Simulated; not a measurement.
# Cl2Ba3O5Co2, a composed functional: a self-consistent calculation at fixed positions

Program: an electronic-structure code (development build), plane waves with its own PAW datasets. The cell is a slab in vacuum. It was generated, and needn't be a real material.

## Input

Lengths are in Å, energies in eV and positions fractional. Keys for the starting density, mixing and convergence are left out.

```yaml
crystal:
  lattice:
    - [5.440251, 0.0, 0.0]
    - [-0.155309, 12.137685, 0.0]
    - [0.0, 0.0, 12.439246]
  atoms:
    - { symbol: Cl, position: [0.739163, 0.630827, 0.197999], spin: 0.0 }
    - { symbol: Cl, position: [0.73963, 0.418714, 0.013819], spin: 0.0 }
    - { symbol: Ba, position: [0.253979, 0.324469, 0.039825], spin: 0.0 }
    - { symbol: Ba, position: [0.256489, 0.727856, 0.173388], spin: 0.0 }
    - { symbol: Ba, position: [0.244053, 0.023902, 0.109123], spin: 0.0 }
    - { symbol: O, position: [0.741536, 0.025214, 0.106335], spin: 0.0 }
    - { symbol: O, position: [0.497383, 0.218576, 0.175922], spin: 0.0 }
    - { symbol: O, position: [0.997884, 0.218164, 0.171466], spin: 0.0 }
    - { symbol: O, position: [0.998298, 0.826325, 0.036786], spin: 0.0 }
    - { symbol: O, position: [0.49202, 0.827925, 0.038188], spin: 0.0 }
    - { symbol: Co, position: [0.75486, 0.870645, 0.144095], spin: 3.0 }
    - { symbol: Co, position: [0.752085, 0.17165, 0.072612], spin: -3.0 }
kpoints:
  mp_grid: { grid: [4, 2, 1], shift: [0.0, 0.0, 0.0] }
magnetization:
  spin_polarized: true
scf:
  occupations: { method: fermi_dirac }
hamiltonian:
  pseudopotentials: { kind: paw }
  xc:
    exchange: { pbe: { weight: 1.0, kappa: 0.502, mu: 0.2536 } }
    correlation: { pbe: { weight: 1.0, beta: 0.0522 } }
basis:
  ecutwfc: 420
```

## Result

- Free energy: -33208.8594 eV per cell, -2767.4050 eV per atom (its zero depends on the PAW datasets)
- Energy extrapolated to zero smearing: -33208.7048 eV per cell
- Valence electrons: 108
- k-points at the start of the run: 6
- Spin: collinear
- Total spin moment of the cell: about 0.0 μB

Electrons near each atom are the smooth valence density's integral over a sphere (radii in Å: Cl 1.28, Ba 1.40, O 0.95, Co 1.39). The spheres may overlap, only waves up to 11 Å⁻¹ are summed, and the values aren't ionic charges. The spin moments are the program's own, from other spheres that don't overlap.

| Atom | Electrons | Spin moment, μB |
|---|---|---|
| Cl 1 | 6.19 | 0.02 |
| Cl 2 | 6.19 | -0.01 |
| Ba 3 | 7.42 | 0.00 |
| Ba 4 | 7.45 | 0.00 |
| Ba 5 | 7.37 | 0.00 |
| O 6 | 5.61 | -0.05 |
| O 7 | 5.45 | -0.42 |
| O 8 | 5.47 | -0.44 |
| O 9 | 5.44 | 0.50 |
| O 10 | 5.45 | 0.44 |
| Co 11 | 16.57 | 2.07 |
| Co 12 | 16.88 | -2.04 |

Long-wave Fourier components of the smooth valence density, as its integral over the cell times exp(-iG·r), in electrons:

| h k l | d, Å | Re | Im |
|---|---|---|---|
| 0 0 1 | 12.439 | 76.2 | -60.7 |
| 0 1 0 | 12.138 | 26.0 | -3.44 |
| 0 1 1 | 8.687 | 23.1 | -24.8 |
| 0 1 -1 | 8.687 | 16.8 | 10.4 |
| 0 0 2 | 6.220 | 15.7 | -69.2 |
| 0 2 0 | 6.069 | -23.0 | 6.72 |
| 0 1 2 | 5.535 | 2.42 | -38.1 |
| 0 1 -2 | 5.535 | 5.59 | 15.5 |
| 0 2 1 | 5.454 | -17.3 | 24.7 |
| 0 2 -1 | 5.454 | -10.7 | -4.92 |
| 1 0 0 | 5.440 | -0.64 | 27.5 |
| 1 -1 0 | 4.988 | -0.65 | 11.2 |
| 1 0 1 | 4.984 | 16.0 | 20.5 |
| 1 0 -1 | 4.984 | -16.4 | 19.7 |

This state isn't known to be the ground state.
